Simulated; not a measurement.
# YNb6Sn6, r2SCAN +U: a self-consistent calculation at fixed positions

Program: an electronic-structure code (development build), plane waves with its own PAW datasets. The cell is strained, with displaced atoms. It was generated, and needn't be a real material.

## Input

Lengths are in Å, energies in eV and positions fractional. Keys for the starting density, mixing and convergence are left out.

```yaml
crystal:
  lattice:
    - [2.903228, 4.985005, 0.123186]
    - [-2.890936, 4.977908, -0.016869]
    - [0.231411, 0.101421, 9.236973]
  atoms:
    - { symbol: "Y", position: [0.02003, 0.985696, 0.504498] }
    - { symbol: Nb, position: [0.501125, 0.50262, 0.254837] }
    - { symbol: Nb, position: [0.528283, 0.977959, 0.256721] }
    - { symbol: Nb, position: [0.996187, 0.517218, 0.257697] }
    - { symbol: Nb, position: [0.010405, 0.495975, 0.750752] }
    - { symbol: Nb, position: [0.514856, 0.992434, 0.746029] }
    - { symbol: Nb, position: [0.507636, 0.485458, 0.744225] }
    - { symbol: Sn, position: [0.985953, 0.997233, 0.165526] }
    - { symbol: Sn, position: [0.986252, 0.019112, 0.83268] }
    - { symbol: Sn, position: [0.648148, 0.687859, 0.000344] }
    - { symbol: Sn, position: [0.359277, 0.328134, 0.998647] }
    - { symbol: Sn, position: [0.664006, 0.655218, 0.489143] }
    - { symbol: Sn, position: [0.337437, 0.329383, 0.502702] }
kpoints:
  mp_grid: { grid: [4, 4, 2], shift: [0.0, 0.0, 0.0] }
magnetization:
  spin_polarized: false
scf:
  occupations: { method: fermi_dirac, width: 0.0658 }
  lower_state_search: "off"
hamiltonian:
  pseudopotentials: { kind: paw }
  xc: r2scan
  hubbard:
    projectors: all-electron-ortho-atomic
    sites: [{ species: Nb, l: d, u_eff: 3.24 }]
basis:
  ecutwfc: 500
```

## Result

- Free energy: -67453.5744 eV per cell, -5188.7365 eV per atom (its zero depends on the PAW datasets)
- Energy extrapolated to zero smearing: -67453.5407 eV per cell
- Valence electrons: 173
- k-points at the start of the run: 20
- Spin: not polarised

Electrons near each atom are the smooth valence density's integral over a sphere (radii in Å: Y 1.40, Nb 1.40, Sn 1.40). The spheres may overlap, only waves up to 11 Å⁻¹ are summed, and the values aren't ionic charges.

| Atom | Electrons |
|---|---|
| Y 1 | 8.85 |
| Nb 2 | 11.47 |
| Nb 3 | 11.51 |
| Nb 4 | 11.45 |
| Nb 5 | 11.39 |
| Nb 6 | 11.42 |
| Nb 7 | 11.45 |
| Sn 8 | 12.43 |
| Sn 9 | 12.43 |
| Sn 10 | 12.50 |
| Sn 11 | 12.48 |
| Sn 12 | 12.70 |
| Sn 13 | 12.65 |

Eigenvalues of the Hubbard occupation matrices (for one spin):

- Nb 2 4d: 0.32 0.34 0.37 0.56 0.62
- Nb 3 4d: 0.32 0.34 0.40 0.54 0.60
- Nb 4 4d: 0.30 0.34 0.38 0.56 0.60
- Nb 5 4d: 0.28 0.34 0.38 0.56 0.62
- Nb 6 4d: 0.32 0.34 0.39 0.53 0.61
- Nb 7 4d: 0.32 0.34 0.39 0.55 0.61

Long-wave Fourier components of the smooth valence density, as its integral over the cell times exp(-iG·r), in electrons:

| h k l | d, Å | Re | Im |
|---|---|---|---|
| 0 0 1 | 9.227 | 1.02 | -0.21 |
| 1 0 0 | 5.009 | -15.0 | 4.20 |
| 0 1 0 | 5.002 | -10.9 | 1.47 |
| 1 1 0 | 4.981 | -10.0 | 3.11 |
| 0 0 2 | 4.614 | -17.9 | 1.95 |
| 1 0 1 | 4.504 | 4.21 | 2.45 |
| 0 1 -1 | 4.457 | 0.29 | -0.86 |
| 1 1 1 | 4.423 | 3.91 | 2.16 |
| 1 1 -1 | 4.344 | 3.75 | 1.20 |
| 0 1 1 | 4.340 | 10.8 | 0.25 |
| 1 0 -1 | 4.307 | -0.12 | 1.58 |
| 1 0 2 | 3.487 | -9.48 | -3.97 |
| 0 1 -2 | 3.446 | -4.37 | 0.94 |
| 1 1 2 | 3.422 | -1.74 | -4.05 |

This state isn't known to be the ground state.
